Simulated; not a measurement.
# HgCd2P2O8, r2SCAN: a self-consistent calculation at fixed positions

Program: an electronic-structure code (development build), plane waves with its own PAW datasets. The cell is a known structure type with other elements put in, then strained and with its atoms displaced. It was generated, and needn't be a real material.

## Input

Lengths are in Å, energies in eV and positions fractional. Keys for the starting density, mixing and convergence are left out.

```yaml
crystal:
  lattice:
    - [4.909901, 0.103421, -0.001089]
    - [2.073018, 5.457914, -0.042362]
    - [0.477239, 1.800702, 6.690213]
  atoms:
    - { symbol: Hg, position: [0.994702, 0.99772, 0.99399] }
    - { symbol: Cd, position: [0.29503, 0.28969, 0.299491] }
    - { symbol: Cd, position: [0.710378, 0.708941, 0.676059] }
    - { symbol: P, position: [0.375109, 0.327074, 0.778046] }
    - { symbol: P, position: [0.620077, 0.688786, 0.209583] }
    - { symbol: O, position: [0.792788, 0.398911, 0.334059] }
    - { symbol: O, position: [0.210941, 0.598528, 0.681665] }
    - { symbol: O, position: [0.301106, 0.698577, 0.159915] }
    - { symbol: O, position: [0.699405, 0.29642, 0.832242] }
    - { symbol: O, position: [0.213607, 0.238133, 0.998018] }
    - { symbol: O, position: [0.775973, 0.768592, 0.003563] }
    - { symbol: O, position: [0.381862, 0.147338, 0.655442] }
    - { symbol: O, position: [0.621403, 0.868179, 0.342164] }
kpoints:
  mp_grid: { grid: [4, 4, 3], shift: [0.5, 0.5, 0.5] }
magnetization:
  spin_polarized: false
scf:
  occupations: { method: fermi_dirac }
  lower_state_search: "off"
hamiltonian:
  pseudopotentials: { kind: paw }
  xc: r2scan
basis:
  ecutwfc: 500
```

## Result

- Free energy: -36431.5057 eV per cell, -2802.4235 eV per atom (its zero depends on the PAW datasets)
- Energy extrapolated to zero smearing: -36431.5042 eV per cell
- Valence electrons: 118
- k-points at the start of the run: 24
- Spin: not polarised

Electrons near each atom are the smooth valence density's integral over a sphere (radii in Å: Hg 1.40, Cd 1.40, P 1.39, O 0.95). The spheres may overlap, only waves up to 11 Å⁻¹ are summed, and the values aren't ionic charges.

| Atom | Electrons |
|---|---|
| Hg 1 | 19.22 |
| Cd 2 | 18.50 |
| Cd 3 | 18.45 |
| P 4 | 9.27 |
| P 5 | 8.57 |
| O 6 | 5.79 |
| O 7 | 5.95 |
| O 8 | 5.92 |
| O 9 | 5.94 |
| O 10 | 5.81 |
| O 11 | 5.90 |
| O 12 | 5.92 |
| O 13 | 5.87 |

Long-wave Fourier components of the smooth valence density, as its integral over the cell times exp(-iG·r), in electrons:

| h k l | d, Å | Re | Im |
|---|---|---|---|
| 0 0 1 | 6.704 | 11.6 | -0.03 |
| 0 1 0 | 5.240 | 1.19 | -0.25 |
| 0 1 1 | 4.747 | 4.23 | -1.15 |
| 1 0 0 | 4.552 | -3.13 | 0.71 |
| 1 1 0 | 4.314 | -20.3 | 1.78 |
| 1 1 1 | 3.971 | 24.2 | 3.26 |
| 1 0 -1 | 3.812 | 37.8 | -3.26 |
| 1 0 1 | 3.721 | 2.47 | -0.96 |
| 0 1 -1 | 3.702 | 29.9 | -0.97 |
| 1 1 -1 | 3.360 | 21.3 | -0.11 |
| 0 0 2 | 3.352 | -14.2 | -2.20 |
| 0 1 2 | 3.213 | 49.6 | 5.10 |
| 1 -1 0 | 2.941 | 36.6 | 0.57 |
| 1 1 2 | 2.916 | 15.6 | 1.48 |

This state isn't known to be the ground state.
